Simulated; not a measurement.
# Mg, a composed functional: a self-consistent calculation at fixed positions

Program: an electronic-structure code (development build), plane waves with its own PAW datasets. The system is an isolated atom, molecule or cluster in a periodic box.

## Input

Lengths are in Å, energies in eV and positions fractional. Keys for the starting density, mixing and convergence are left out.

```yaml
crystal:
  lattice:
    - [9.24391, 0.0, 0.0]
    - [0.0, 10.399168, 0.0]
    - [0.0, 0.0, 10.038237]
  atoms:
    - { symbol: Mg, position: [0.974706, 0.13088, 0.468432] }
kpoints:
  mp_grid: { grid: [1, 1, 1], shift: [0.0, 0.0, 0.0] }
magnetization:
  spin_polarized: false
scf:
  occupations: { method: gaussian, width: 0.1131 }
  lower_state_search: "off"
hamiltonian:
  pseudopotentials: { kind: paw }
  xc: { exchange: { b88: 0.53, pbe: 0.47 }, correlation: pbe }
basis:
  ecutwfc: 420
```

## Result

- Free energy: -1923.5483 eV per cell, -1923.5483 eV per atom (its zero depends on the PAW datasets)
- Energy extrapolated to zero smearing: -1923.5483 eV per cell
- Valence electrons: 10
- k-points at the start of the run: 1
- Spin: not polarised

Electrons near each atom are the smooth valence density's integral over a sphere (radii in Å: Mg 1.40). The spheres may overlap, only waves up to 11 Å⁻¹ are summed, and the values aren't ionic charges.

| Atom | Electrons |
|---|---|
| Mg 1 | 8.70 |

Long-wave Fourier components of the smooth valence density, as its integral over the cell times exp(-iG·r), in electrons:

| h k l | d, Å | Re | Im |
|---|---|---|---|
| 0 1 0 | 10.399 | 6.50 | -7.00 |
| 0 0 1 | 10.038 | -9.33 | -1.88 |
| 1 0 0 | 9.244 | 9.32 | 1.49 |
| 0 1 1 | 7.222 | -7.42 | 5.34 |
| 0 1 -1 | 7.222 | -4.78 | 7.79 |
| 1 1 0 | 6.909 | 7.14 | -5.58 |
| 1 -1 0 | 6.909 | 5.04 | 7.54 |
| 1 0 1 | 6.800 | -8.47 | -3.16 |
| 1 0 -1 | 6.800 | -9.04 | 0.36 |
| 1 1 1 | 5.691 | -7.80 | 3.91 |
| 1 1 -1 | 5.691 | -5.68 | 6.62 |
| 1 -1 1 | 5.691 | -3.33 | -8.07 |
| 1 -1 -1 | 5.691 | -6.19 | -6.16 |
| 0 2 0 | 5.200 | -0.63 | -8.52 |

This state isn't known to be the ground state.
